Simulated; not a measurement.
# La2S2F2, a composed functional: a self-consistent calculation at fixed positions

Program: an electronic-structure code (development build), plane waves with its own PAW datasets. The cell is strained, with displaced atoms. It was generated, and needn't be a real material.

## Input

Lengths are in Å, energies in eV and positions fractional. Keys for the starting density, mixing and convergence are left out.

```yaml
crystal:
  lattice:
    - [3.991084, -0.002385, 0.008845]
    - [-0.002385, 3.992374, -0.003116]
    - [0.01532, -0.005398, 6.915237]
  atoms:
    - { symbol: La, position: [0.226974, 0.250296, 0.236785] }
    - { symbol: La, position: [0.750502, 0.743385, 0.778503] }
    - { symbol: S, position: [0.239947, 0.265119, 0.645667] }
    - { symbol: S, position: [0.735407, 0.755749, 0.334334] }
    - { symbol: F, position: [0.752296, 0.241216, 0.997016] }
    - { symbol: F, position: [0.240792, 0.74572, 0.996437] }
kpoints:
  mp_grid: { grid: [5, 5, 3], shift: [0.0, 0.0, 0.0] }
magnetization:
  spin_polarized: false
scf:
  occupations: { method: tetrahedron }
  lower_state_search: "off"
hamiltonian:
  pseudopotentials: { kind: paw }
  xc:
    exchange: { pbe: { weight: 1.0, kappa: 1.089, mu: 0.2168 } }
    correlation: pbe
basis:
  ecutwfc: 420
```

## Result

- Free energy: -15942.2107 eV per cell, -2657.0351 eV per atom (its zero depends on the PAW datasets)
- Valence electrons: 48
- k-points at the start of the run: 38
- Spin: not polarised

Electrons near each atom are the smooth valence density's integral over a sphere (radii in Å: La 1.40, S 1.32, F 0.96). The spheres may overlap, only waves up to 11 Å⁻¹ are summed, and the values aren't ionic charges.

| Atom | Electrons |
|---|---|
| La 1 | 8.18 |
| La 2 | 8.15 |
| S 3 | 5.45 |
| S 4 | 5.45 |
| F 5 | 6.74 |
| F 6 | 6.73 |

Long-wave Fourier components of the smooth valence density, as its integral over the cell times exp(-iG·r), in electrons:

| h k l | d, Å | Re | Im |
|---|---|---|---|
| 0 0 1 | 6.915 | 9.78 | -0.21 |
| 0 1 0 | 3.992 | -0.32 | 0.01 |
| 1 0 0 | 3.991 | 1.22 | 0.05 |
| 1 0 1 | 3.463 | -3.70 | 0.59 |
| 0 1 -1 | 3.460 | 4.56 | 1.39 |
| 0 0 2 | 3.458 | -0.41 | 1.09 |
| 0 1 1 | 3.455 | -4.02 | 0.27 |
| 1 0 -1 | 3.450 | 4.70 | 1.09 |
| 1 -1 0 | 2.824 | 1.37 | 1.27 |
| 1 1 0 | 2.821 | -1.41 | -0.04 |
| 1 0 2 | 2.619 | -5.33 | -0.69 |
| 1 -1 1 | 2.619 | -11.0 | -0.50 |
| 0 1 -2 | 2.616 | 5.66 | -0.54 |
| 1 1 1 | 2.614 | 11.1 | 0.96 |

This state isn't known to be the ground state.
